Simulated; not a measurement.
# F8Li4Cs4, PBE: a self-consistent calculation at fixed positions

Program: an electronic-structure code (development build), plane waves with its own PAW datasets. The cell matches entry 4343820 of the Crystallography Open Database, at 1.017 times its volume per atom.

## Input

Lengths are in Å, energies in eV and positions fractional. Keys for the starting density, mixing and convergence are left out.

```yaml
crystal:
  lattice:
    - [6.043918, 0.0, 0.0]
    - [3.021959, -5.852846, 0.0]
    - [0.116293, 0.0, -8.22534]
  atoms:
    - { symbol: F, position: [0.663, 0.674, 0.75] }
    - { symbol: F, position: [0.337, 0.326, 0.25] }
    - { symbol: Li, position: [0.459, 0.582, 0.638] }
    - { symbol: Li, position: [0.959, 0.582, 0.862] }
    - { symbol: Li, position: [0.541, 0.418, 0.362] }
    - { symbol: Li, position: [0.041, 0.418, 0.138] }
    - { symbol: Cs, position: [0.6617, 0.1822, 0.9275] }
    - { symbol: Cs, position: [0.1561, 0.1822, 0.5725] }
    - { symbol: Cs, position: [0.3383, 0.8178, 0.0725] }
    - { symbol: Cs, position: [0.8439, 0.8178, 0.4275] }
    - { symbol: F, position: [0.151, 0.698, 0.75] }
    - { symbol: F, position: [0.849, 0.302, 0.25] }
    - { symbol: F, position: [0.601, 0.286, 0.577] }
    - { symbol: F, position: [0.113, 0.286, 0.923] }
    - { symbol: F, position: [0.399, 0.714, 0.423] }
    - { symbol: F, position: [0.887, 0.714, 0.077] }
kpoints:
  mp_grid: { grid: [4, 3, 3], shift: [0.5, 0.5, 0.5] }
magnetization:
  spin_polarized: false
scf:
  occupations: { method: fermi_dirac }
  lower_state_search: "off"
hamiltonian:
  pseudopotentials: { kind: paw }
  xc: pbe
basis:
  ecutwfc: 420
```

## Result

- Free energy: -29991.2296 eV per cell, -1874.4519 eV per atom (its zero depends on the PAW datasets)
- Energy extrapolated to zero smearing: -29991.2296 eV per cell
- Valence electrons: 104
- k-points at the start of the run: 18
- Spin: not polarised

Electrons near each atom are the smooth valence density's integral over a sphere (radii in Å: F 0.96, Li 1.40, Cs 1.40). The spheres may overlap, only waves up to 11 Å⁻¹ are summed, and the values aren't ionic charges.

| Atom | Electrons |
|---|---|
| F 1 | 6.70 |
| F 2 | 6.70 |
| Li 3 | 4.15 |
| Li 4 | 4.15 |
| Li 5 | 4.15 |
| Li 6 | 4.15 |
| Cs 7 | 6.70 |
| Cs 8 | 6.70 |
| Cs 9 | 6.70 |
| Cs 10 | 6.70 |
| F 11 | 6.70 |
| F 12 | 6.70 |
| F 13 | 6.72 |
| F 14 | 6.72 |
| F 15 | 6.72 |
| F 16 | 6.72 |

Long-wave Fourier components of the smooth valence density, as its integral over the cell times exp(-iG·r), in electrons:

| h k l | d, Å | Re | Im |
|---|---|---|---|
| 0 1 0 | 5.853 | -14.5 | 0.00 |
| 1 0 0 | 5.370 | 0.58 | 0.00 |
| 1 1 0 | 5.370 | 0.58 | 0.00 |
| 0 1 1 | 4.769 | -6.72 | 0.00 |
| 0 1 -1 | 4.769 | 6.72 | 0.00 |
| 1 0 1 | 4.523 | 12.9 | 0.00 |
| 1 1 1 | 4.523 | -12.9 | 0.00 |
| 1 0 -1 | 4.471 | 13.5 | 0.00 |
| 1 1 -1 | 4.471 | -13.5 | 0.00 |
| 0 0 2 | 4.113 | -0.57 | 0.00 |
| 0 1 2 | 3.365 | 11.1 | 0.00 |
| 0 1 -2 | 3.365 | 11.1 | 0.00 |
| 1 0 2 | 3.285 | -0.33 | 0.00 |
| 1 1 2 | 3.285 | -0.33 | 0.00 |

This state isn't known to be the ground state.
